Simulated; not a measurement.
# O4Cl2Mg2Bi2, r2SCAN: a self-consistent calculation at fixed positions

Program: an electronic-structure code (development build), plane waves with its own PAW datasets. The cell is a known structure type with other elements put in, then strained and with its atoms displaced. It was generated, and needn't be a real material.

## Input

Lengths are in Å, energies in eV and positions fractional. Keys for the starting density, mixing and convergence are left out.

```yaml
crystal:
  lattice:
    - [7.820405, 0.111838, 0.035054]
    - [0.061016, 3.941909, 0.032763]
    - [-1.220757, 0.029138, 5.846311]
  atoms:
    - { symbol: O, position: [0.864766, 0.267318, 0.511854] }
    - { symbol: O, position: [0.135285, 0.75302, 0.469789] }
    - { symbol: O, position: [0.434504, 0.180003, 0.487232] }
    - { symbol: O, position: [0.647105, 0.741791, 0.468777] }
    - { symbol: Cl, position: [0.844023, 0.752347, 0.062563] }
    - { symbol: Cl, position: [0.144642, 0.209462, 0.971081] }
    - { symbol: Mg, position: [0.926477, 0.704475, 0.714498] }
    - { symbol: Mg, position: [0.110956, 0.227717, 0.333428] }
    - { symbol: Bi, position: [0.622545, 0.25121, 0.352802] }
    - { symbol: Bi, position: [0.408491, 0.712165, 0.665384] }
kpoints:
  mp_grid: { grid: [3, 5, 3], shift: [0.0, 0.0, 0.5] }
magnetization:
  spin_polarized: false
scf:
  occupations: { method: methfessel_paxton, width: 0.2039 }
  lower_state_search: "off"
hamiltonian:
  pseudopotentials: { kind: paw }
  xc: r2scan
total_charge: 1
basis:
  ecutwfc: 500
```

## Result

- Free energy: -33126.8377 eV per cell, -3312.6838 eV per atom (its zero depends on the PAW datasets)
- Energy extrapolated to zero smearing: -33126.8315 eV per cell
- Valence electrons: 87
- k-points at the start of the run: 23
- Spin: not polarised

Electrons near each atom are the smooth valence density's integral over a sphere (radii in Å: O 0.95, Cl 1.28, Mg 1.40, Bi 1.40). The spheres may overlap, only waves up to 11 Å⁻¹ are summed, and the values aren't ionic charges.

| Atom | Electrons |
|---|---|
| O 1 | 5.71 |
| O 2 | 5.63 |
| O 3 | 5.87 |
| O 4 | 5.76 |
| Cl 5 | 6.22 |
| Cl 6 | 6.25 |
| Mg 7 | 8.90 |
| Mg 8 | 9.10 |
| Bi 9 | 13.45 |
| Bi 10 | 12.61 |

Long-wave Fourier components of the smooth valence density, as its integral over the cell times exp(-iG·r), in electrons:

| h k l | d, Å | Re | Im |
|---|---|---|---|
| 1 0 0 | 7.659 | 1.24 | 2.85 |
| 0 0 1 | 5.851 | -30.7 | -1.77 |
| 1 0 -1 | 5.177 | 6.64 | -2.09 |
| 1 0 1 | 4.256 | 15.3 | -1.58 |
| 0 1 0 | 3.940 | -0.81 | 0.23 |
| 2 0 0 | 3.830 | 8.00 | -3.71 |
| 1 1 0 | 3.551 | -2.61 | -2.04 |
| 2 0 -1 | 3.546 | 19.3 | -2.59 |
| 1 -1 0 | 3.458 | 1.41 | -3.66 |
| 0 1 1 | 3.293 | -22.5 | -2.15 |
| 0 1 -1 | 3.244 | 23.6 | 7.09 |
| 1 1 -1 | 3.147 | -9.26 | 0.27 |
| 1 -1 -1 | 3.124 | 13.7 | 3.00 |
| 2 0 1 | 2.945 | -29.7 | 9.81 |

This state isn't known to be the ground state.
